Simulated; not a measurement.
# Mo2O4, LDA +U with spin-orbit coupling: a self-consistent calculation at fixed positions

Program: an electronic-structure code (development build), plane waves with its own PAW datasets. The cell is a known structure type with other elements put in, at an estimated volume. It was generated, and needn't be a real material.

## Input

Lengths are in Å, energies in eV and positions fractional. Keys for the starting density, mixing and convergence are left out.

```yaml
crystal:
  lattice:
    - [4.65209628, 0.0, 0.0]
    - [0.0, 4.65209628, 0.0]
    - [0.0, 0.0, 3.05806329]
  atoms:
    - { symbol: Mo, position: [0.0, 0.0, 0.0] }
    - { symbol: Mo, position: [0.5, 0.5, 0.5] }
    - { symbol: O, position: [0.304, 0.304, 0.0] }
    - { symbol: O, position: [0.696, 0.696, 0.0] }
    - { symbol: O, position: [0.804, 0.196, 0.5] }
    - { symbol: O, position: [0.196, 0.804, 0.5] }
kpoints:
  mp_grid: { grid: [4, 4, 6], shift: [0.0, 0.0, 0.5] }
magnetization:
  noncollinear: true
  spin_orbit: true
scf:
  occupations: { method: gaussian, width: 0.0122 }
hamiltonian:
  pseudopotentials: { kind: paw_fr }
  xc: lda
  hubbard:
    projectors: all-electron-ortho-atomic
    sites: [{ species: Mo, l: d, u_eff: 2.18 }]
basis:
  ecutwfc: 420
```

## Result

- Free energy: -11904.7608 eV per cell, -1984.1268 eV per atom (its zero depends on the PAW datasets)
- Energy extrapolated to zero smearing: -11904.7606 eV per cell
- Valence electrons: 52
- k-points at the start of the run: 18
- Spin: spinor wavefunctions, with every site's spin moment under 0.01 μB

Electrons near each atom are the smooth valence density's integral over a sphere (radii in Å: Mo 1.40, O 0.95). The spheres may overlap, only waves up to 11 Å⁻¹ are summed, and the values aren't ionic charges.

| Atom | Electrons |
|---|---|
| Mo 1 | 13.27 |
| Mo 2 | 13.27 |
| O 3 | 5.78 |
| O 4 | 5.78 |
| O 5 | 5.78 |
| O 6 | 5.78 |

Eigenvalues of the Hubbard occupation matrices (spin and orbital together):

- Mo 1 4d: 0.25 0.25 0.34 0.34 0.35 0.35 0.52 0.52 0.70 0.70
- Mo 2 4d: 0.25 0.25 0.34 0.34 0.35 0.35 0.52 0.52 0.70 0.70

Long-wave Fourier components of the smooth valence density, as its integral over the cell times exp(-iG·r), in electrons:

| h k l | d, Å | Re | Im |
|---|---|---|---|
| 1 1 0 | 3.289 | 18.5 | 0.00 |
| 1 -1 0 | 3.289 | 18.5 | 0.00 |
| 0 1 1 | 2.555 | 7.47 | 0.00 |
| 0 1 -1 | 2.555 | 7.47 | 0.00 |
| 1 0 1 | 2.555 | 7.47 | 0.00 |
| 1 0 -1 | 2.555 | 7.47 | 0.00 |
| 1 1 1 | 2.240 | -12.3 | 0.00 |
| 1 1 -1 | 2.240 | -12.3 | 0.00 |
| 1 -1 1 | 2.240 | 12.3 | 0.00 |
| 1 -1 -1 | 2.240 | 12.3 | 0.00 |
| 1 2 0 | 2.080 | 7.54 | 0.00 |
| 1 -2 0 | 2.080 | -7.54 | 0.00 |
| 2 1 0 | 2.080 | 7.54 | 0.00 |
| 2 -1 0 | 2.080 | -7.54 | 0.00 |

A later search on this cell and these settings reached a state 127 meV per atom lower, so the state above isn't the ground state.
